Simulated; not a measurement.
# La2Cu2Si2, r2SCAN: a self-consistent calculation at fixed positions

Program: an electronic-structure code (development build), plane waves with its own PAW datasets. The cell is a slab in vacuum. It was generated, and needn't be a real material.

## Input

Lengths are in Å, energies in eV and positions fractional. Keys for the starting density, mixing and convergence are left out.

```yaml
crystal:
  lattice:
    - [4.123277, 0.0, 0.0]
    - [-0.027431, -7.886031, 0.0]
    - [0.0, 0.0, 19.49239049]
  atoms:
    - { symbol: La, position: [0.754074, 0.004468, 0.49597179] }
    - { symbol: La, position: [0.755174, 0.49792, 0.50080612] }
    - { symbol: Cu, position: [0.231501, 0.254658, 0.44004677] }
    - { symbol: Cu, position: [0.256285, 0.745508, 0.5639324] }
    - { symbol: Si, position: [0.239157, 0.751652, 0.4360676] }
    - { symbol: Si, position: [0.252533, 0.252381, 0.56292693] }
kpoints:
  mp_grid: { grid: [5, 3, 1], shift: [0.0, 0.0, 0.0] }
magnetization:
  spin_polarized: false
scf:
  occupations: { method: fermi_dirac }
  lower_state_search: "off"
hamiltonian:
  pseudopotentials: { kind: paw }
  xc: r2scan
efield:
  axis: 3
  dipole_correction: true
basis:
  ecutwfc: 500
```

## Result

- Free energy: -27066.6167 eV per cell, -4511.1028 eV per atom (its zero depends on the PAW datasets)
- Energy extrapolated to zero smearing: -27066.5036 eV per cell
- Valence electrons: 68
- k-points at the start of the run: 8
- Spin: not polarised

Electrons near each atom are the smooth valence density's integral over a sphere (radii in Å: La 1.40, Cu 1.40, Si 1.40). The spheres may overlap, only waves up to 11 Å⁻¹ are summed, and the values aren't ionic charges.

| Atom | Electrons |
|---|---|
| La 1 | 8.19 |
| La 2 | 8.20 |
| Cu 3 | 18.38 |
| Cu 4 | 18.28 |
| Si 5 | 3.05 |
| Si 6 | 3.09 |

Long-wave Fourier components of the smooth valence density, as its integral over the cell times exp(-iG·r), in electrons:

| h k l | d, Å | Re | Im |
|---|---|---|---|
| 0 0 1 | 19.492 | -63.4 | 0.20 |
| 0 0 2 | 9.746 | 50.8 | -0.23 |
| 0 1 0 | 7.886 | -1.07 | -0.39 |
| 0 1 1 | 7.310 | -10.0 | 0.25 |
| 0 1 -1 | 7.310 | 12.0 | 0.86 |
| 0 0 3 | 6.497 | -33.3 | -0.01 |
| 0 1 2 | 6.130 | 19.6 | -0.43 |
| 0 1 -2 | 6.130 | -21.1 | -1.54 |
| 0 1 3 | 5.015 | -26.0 | 0.79 |
| 0 1 -3 | 5.015 | 26.8 | 2.23 |
| 0 0 4 | 4.873 | 14.9 | 0.54 |
| 0 1 4 | 4.146 | 28.3 | -1.14 |
| 0 1 -4 | 4.146 | -28.4 | -2.73 |
| 1 0 0 | 4.123 | 1.73 | -24.6 |

This state isn't known to be the ground state.
